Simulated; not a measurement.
# MnSnRh, PBE: a self-consistent calculation at fixed positions

Program: an electronic-structure code (development build), plane waves with its own PAW datasets. The cell is a known structure type with other elements put in, at an estimated volume. It was generated, and needn't be a real material.

## Input

Lengths are in Å, energies in eV and positions fractional. Keys for the starting density, mixing and convergence are left out.

```yaml
crystal:
  lattice:
    - [0.0, 3.088212, 3.088212]
    - [3.088212, 0.0, 3.088212]
    - [3.088212, 3.088212, 0.0]
  atoms:
    - { symbol: Mn, position: [0.0, 0.0, 0.0] }
    - { symbol: Sn, position: [0.25, 0.25, 0.25] }
    - { symbol: Rh, position: [0.5, 0.5, 0.5] }
kpoints:
  mp_grid: { grid: [5, 5, 5], shift: [0.0, 0.0, 0.0] }
magnetization:
  spin_polarized: false
scf:
  occupations: { method: fermi_dirac }
  lower_state_search: "off"
hamiltonian:
  pseudopotentials: { kind: paw }
  xc: pbe
basis:
  ecutwfc: 420
```

## Result

- Free energy: -16324.1143 eV per cell, -5441.3714 eV per atom (its zero depends on the PAW datasets)
- Energy extrapolated to zero smearing: -16323.9766 eV per cell
- Valence electrons: 46
- k-points at the start of the run: 10
- Spin: not polarised

Electrons near each atom are the smooth valence density's integral over a sphere (radii in Å: Mn 1.40, Sn 1.40, Rh 1.40). The spheres may overlap, only waves up to 11 Å⁻¹ are summed, and the values aren't ionic charges.

| Atom | Electrons |
|---|---|
| Mn 1 | 14.23 |
| Sn 2 | 12.55 |
| Rh 3 | 16.15 |

Long-wave Fourier components of the smooth valence density, as the integral over the cell of the density times exp(-iG·r), in electrons:

| h k l | d, Å | Re | Im |
|---|---|---|---|
| 0 0 1 | 3.566 | -0.75 | -9.27 |
| 0 1 0 | 3.566 | -0.75 | -9.27 |
| 1 0 0 | 3.566 | -0.75 | -9.27 |
| 1 1 1 | 3.566 | -0.75 | 9.27 |
| 0 1 1 | 3.088 | 13.1 | 0.00 |
| 1 0 1 | 3.088 | 13.1 | 0.00 |
| 1 1 0 | 3.088 | 13.1 | 0.00 |
| 0 1 -1 | 2.184 | 21.6 | 0.00 |
| 1 0 -1 | 2.184 | 21.6 | 0.00 |
| 1 1 2 | 2.184 | 21.6 | 0.00 |
| 1 2 1 | 2.184 | 21.6 | 0.00 |
| 1 -1 0 | 2.184 | 21.6 | 0.00 |
| 2 1 1 | 2.184 | 21.6 | 0.00 |
| 1 1 -1 | 1.862 | 1.04 | -4.63 |

This state isn't known to be the ground state. Spin polarisation was switched off, and a magnetic state may lie much lower.
